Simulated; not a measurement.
# ZrSnPd2AlLi2, r2SCAN +U: a self-consistent calculation at fixed positions

Program: an electronic-structure code (development build), plane waves with its own PAW datasets. The cell is a stack of two films. It was generated, and needn't be a real material.

## Input

Lengths are in Å, energies in eV and positions fractional. Keys for the starting density, mixing and convergence are left out.

```yaml
crystal:
  lattice:
    - [4.357854, 0.065451, -0.001889]
    - [2.122245, -3.699674, -0.000991]
    - [-0.003489, 0.0001, 8.227279]
  atoms:
    - { symbol: Zr, position: [0.851099, 0.284557, 0.112317] }
    - { symbol: Sn, position: [0.199726, 0.634739, 0.225134] }
    - { symbol: Pd, position: [0.56597, 0.947393, 0.3562] }
    - { symbol: Al, position: [0.481212, 0.535193, 0.895961] }
    - { symbol: Li, position: [0.83056, 0.838446, 0.68075] }
    - { symbol: Li, position: [0.484018, 0.518212, 0.58311] }
    - { symbol: Pd, position: [0.148799, 0.178948, 0.78738] }
kpoints:
  mp_grid: { grid: [5, 5, 3], shift: [0.5, 0.5, 0.0] }
magnetization:
  spin_polarized: false
scf:
  occupations: { method: cold, width: 0.1371 }
  lower_state_search: "off"
hamiltonian:
  pseudopotentials: { kind: paw }
  xc: r2scan
  hubbard:
    projectors: all-electron-ortho-atomic
    sites: [{ species: Pd, l: d, u_eff: 1.52 }]
basis:
  ecutwfc: 500
```

## Result

- Free energy: -25154.5657 eV per cell, -3593.5094 eV per atom (its zero depends on the PAW datasets)
- Energy extrapolated to zero smearing: -25154.5651 eV per cell
- Valence electrons: 71
- k-points at the start of the run: 38
- Spin: not polarised

Electrons near each atom are the smooth valence density's integral over a sphere (radii in Å: Zr 1.40, Sn 1.40, Pd 1.40, Al 1.40, Li 1.40). The spheres may overlap, only waves up to 11 Å⁻¹ are summed, and the values aren't ionic charges.

| Atom | Electrons |
|---|---|
| Zr 1 | 10.34 |
| Sn 2 | 12.68 |
| Pd 3 | 17.32 |
| Al 4 | 2.36 |
| Li 5 | 2.76 |
| Li 6 | 2.66 |
| Pd 7 | 17.37 |

Eigenvalues of the Hubbard occupation matrices (for one spin):

- Pd 3 4d: 0.95 0.95 0.95 0.96 0.97
- Pd 7 4d: 0.94 0.95 0.96 0.96 0.97

Long-wave Fourier components of the smooth valence density, as its integral over the cell times exp(-iG·r), in electrons:

| h k l | d, Å | Re | Im |
|---|---|---|---|
| 0 0 1 | 8.227 | 2.06 | -11.2 |
| 0 0 2 | 4.114 | -24.5 | 6.97 |
| 1 0 0 | 3.813 | 0.91 | -7.18 |
| 0 1 0 | 3.731 | 8.72 | -5.61 |
| 1 1 0 | 3.714 | -8.00 | -6.42 |
| 1 0 -1 | 3.460 | 5.39 | -14.1 |
| 1 0 1 | 3.458 | 21.0 | 7.36 |
| 0 1 -1 | 3.398 | -22.8 | -12.2 |
| 0 1 1 | 3.398 | 7.48 | -7.72 |
| 1 1 -1 | 3.386 | -4.78 | -4.04 |
| 1 1 1 | 3.384 | 24.6 | -9.31 |
| 1 0 -2 | 2.797 | -9.51 | 23.6 |
| 1 0 2 | 2.795 | -4.16 | 3.32 |
| 0 1 -2 | 2.764 | -2.62 | -14.6 |

This state isn't known to be the ground state.
